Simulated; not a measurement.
# BH2, PBE: a self-consistent calculation at fixed positions

Program: an electronic-structure code (development build), plane waves with its own PAW datasets. The system is an isolated atom, molecule or cluster in a periodic box.

## Input

Lengths are in Å, energies in eV and positions fractional. Keys for the starting density, mixing and convergence are left out.

```yaml
crystal:
  lattice:
    - [11.239053, 0.0, 0.0]
    - [0.0, 10.710105, 0.0]
    - [0.0, 0.0, 11.175482]
  atoms:
    - { symbol: B, position: [0.48737939, 0.544397609, 0.482339181], spin: 1.0 }
    - { symbol: H, position: [0.430223253, 0.455602391, 0.454282622] }
    - { symbol: H, position: [0.569776747, 0.532176489, 0.545717378] }
kpoints:
  mp_grid: { grid: [1, 1, 1], shift: [0.0, 0.0, 0.0] }
magnetization:
  spin_polarized: true
scf:
  occupations: { method: fermi_dirac, width: 0.0179 }
hamiltonian:
  pseudopotentials: { kind: paw }
  xc: pbe
basis:
  ecutwfc: 420
```

## Result

- Free energy: -184.2706 eV per cell, -61.4235 eV per atom (its zero depends on the PAW datasets)
- Energy extrapolated to zero smearing: -184.2706 eV per cell
- Valence electrons: 5
- k-points at the start of the run: 1
- Spin: collinear
- Total spin moment of the cell: about 1.0 μB

Electrons near each atom are the smooth valence density's integral over a sphere (radii in Å: B 1.15, H 0.66). The spheres may overlap, only waves up to 11 Å⁻¹ are summed, and the values aren't ionic charges. The spin moments are the program's own, from other spheres that don't overlap.

| Atom | Electrons | Spin moment, μB |
|---|---|---|
| B 1 | 2.74 | 0.10 |
| H 2 | 0.79 | 0.01 |
| H 3 | 0.80 | 0.01 |

Long-wave Fourier components of the smooth valence density, as its integral over the cell times exp(-iG·r), in electrons:

| h k l | d, Å | Re | Im |
|---|---|---|---|
| 1 0 0 | 11.239 | -4.56 | -0.23 |
| 0 0 1 | 11.175 | -4.67 | -0.33 |
| 0 1 0 | 10.710 | -4.52 | 0.73 |
| 1 0 1 | 7.925 | 3.96 | 0.51 |
| 1 0 -1 | 7.925 | 4.56 | -0.09 |
| 1 1 0 | 7.753 | 4.00 | -0.48 |
| 1 -1 0 | 7.753 | 4.26 | 0.88 |
| 0 1 1 | 7.732 | 4.21 | -0.40 |
| 0 1 -1 | 7.732 | 4.25 | -0.95 |
| 1 1 1 | 6.370 | -3.44 | 0.18 |
| 1 1 -1 | 6.370 | -4.03 | 0.72 |
| 1 -1 1 | 6.370 | -3.72 | -1.05 |
| 1 -1 -1 | 6.370 | -4.25 | -0.57 |
| 2 0 0 | 5.620 | 3.44 | 0.38 |

This state isn't known to be the ground state.
